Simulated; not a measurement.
# Si2YB3LiO6, PBE: a self-consistent calculation at fixed positions

Program: an electronic-structure code (development build), plane waves with its own PAW datasets. The cell is a stack of two films. It was generated, and needn't be a real material.

## Input

Lengths are in Å, energies in eV and positions fractional. Keys for the starting density, mixing and convergence are left out.

```yaml
crystal:
  lattice:
    - [4.016482, 0.02909, 0.003126]
    - [1.720045, 3.647158, -0.002301]
    - [0.007714, -0.009896, 9.654933]
  atoms:
    - { symbol: Si, position: [0.225211, 0.569548, 0.25196] }
    - { symbol: Si, position: [0.560381, 0.916418, 0.089932] }
    - { symbol: "Y", position: [0.881791, 0.249015, 0.166288] }
    - { symbol: B, position: [0.585956, 0.084248, 0.451028] }
    - { symbol: B, position: [0.402806, 0.180906, 0.91182] }
    - { symbol: B, position: [0.733148, 0.527005, 0.566617] }
    - { symbol: Li, position: [0.011863, 0.910569, 0.74024] }
    - { symbol: O, position: [0.27171, 0.080513, 0.422219] }
    - { symbol: O, position: [0.585819, 0.400399, 0.479332] }
    - { symbol: O, position: [0.554045, 0.015416, 0.805016] }
    - { symbol: O, position: [0.904448, 0.380405, 0.667207] }
    - { symbol: O, position: [0.724621, 0.849065, 0.557251] }
    - { symbol: O, position: [0.056252, 0.183559, 0.91524] }
kpoints:
  mp_grid: { grid: [5, 5, 2], shift: [0.5, 0.0, 0.0] }
magnetization:
  spin_polarized: false
scf:
  occupations: { method: fermi_dirac }
  lower_state_search: "off"
hamiltonian:
  pseudopotentials: { kind: paw }
  xc: pbe
basis:
  ecutwfc: 420
```

## Result

- Free energy: -9191.6574 eV per cell, -707.0506 eV per atom (its zero depends on the PAW datasets)
- Energy extrapolated to zero smearing: -9191.5883 eV per cell
- Valence electrons: 67
- k-points at the start of the run: 26
- Spin: not polarised

Electrons near each atom are the smooth valence density's integral over a sphere (radii in Å: Si 1.40, Y 1.40, B 1.15, Li 1.40, O 0.95). The spheres may overlap, only waves up to 11 Å⁻¹ are summed, and the values aren't ionic charges.

| Atom | Electrons |
|---|---|
| Si 1 | 3.39 |
| Si 2 | 3.73 |
| Y 3 | 9.63 |
| B 4 | 6.19 |
| B 5 | 5.15 |
| B 6 | 7.30 |
| Li 7 | 3.66 |
| O 8 | 5.82 |
| O 9 | 6.22 |
| O 10 | 5.89 |
| O 11 | 5.98 |
| O 12 | 6.16 |
| O 13 | 5.73 |

Long-wave Fourier components of the smooth valence density, as its integral over the cell times exp(-iG·r), in electrons:

| h k l | d, Å | Re | Im |
|---|---|---|---|
| 0 0 1 | 9.655 | -7.28 | 2.63 |
| 0 0 2 | 4.827 | 4.24 | -2.21 |
| 0 1 0 | 3.635 | 8.80 | -15.6 |
| 1 0 0 | 3.620 | 1.11 | 10.1 |
| 1 1 0 | 3.407 | -4.89 | -10.6 |
| 0 1 -1 | 3.404 | 6.38 | -7.92 |
| 0 1 1 | 3.399 | 2.11 | -0.67 |
| 1 0 1 | 3.392 | 2.82 | -4.59 |
| 1 0 -1 | 3.387 | 11.1 | -5.53 |
| 0 0 3 | 3.218 | -13.6 | -0.46 |
| 1 1 1 | 3.213 | 0.78 | -8.89 |
| 1 1 -1 | 3.212 | 2.37 | 5.64 |
| 0 1 -2 | 2.906 | -3.71 | -9.24 |
| 0 1 2 | 2.901 | 3.06 | 8.14 |

This state isn't known to be the ground state.
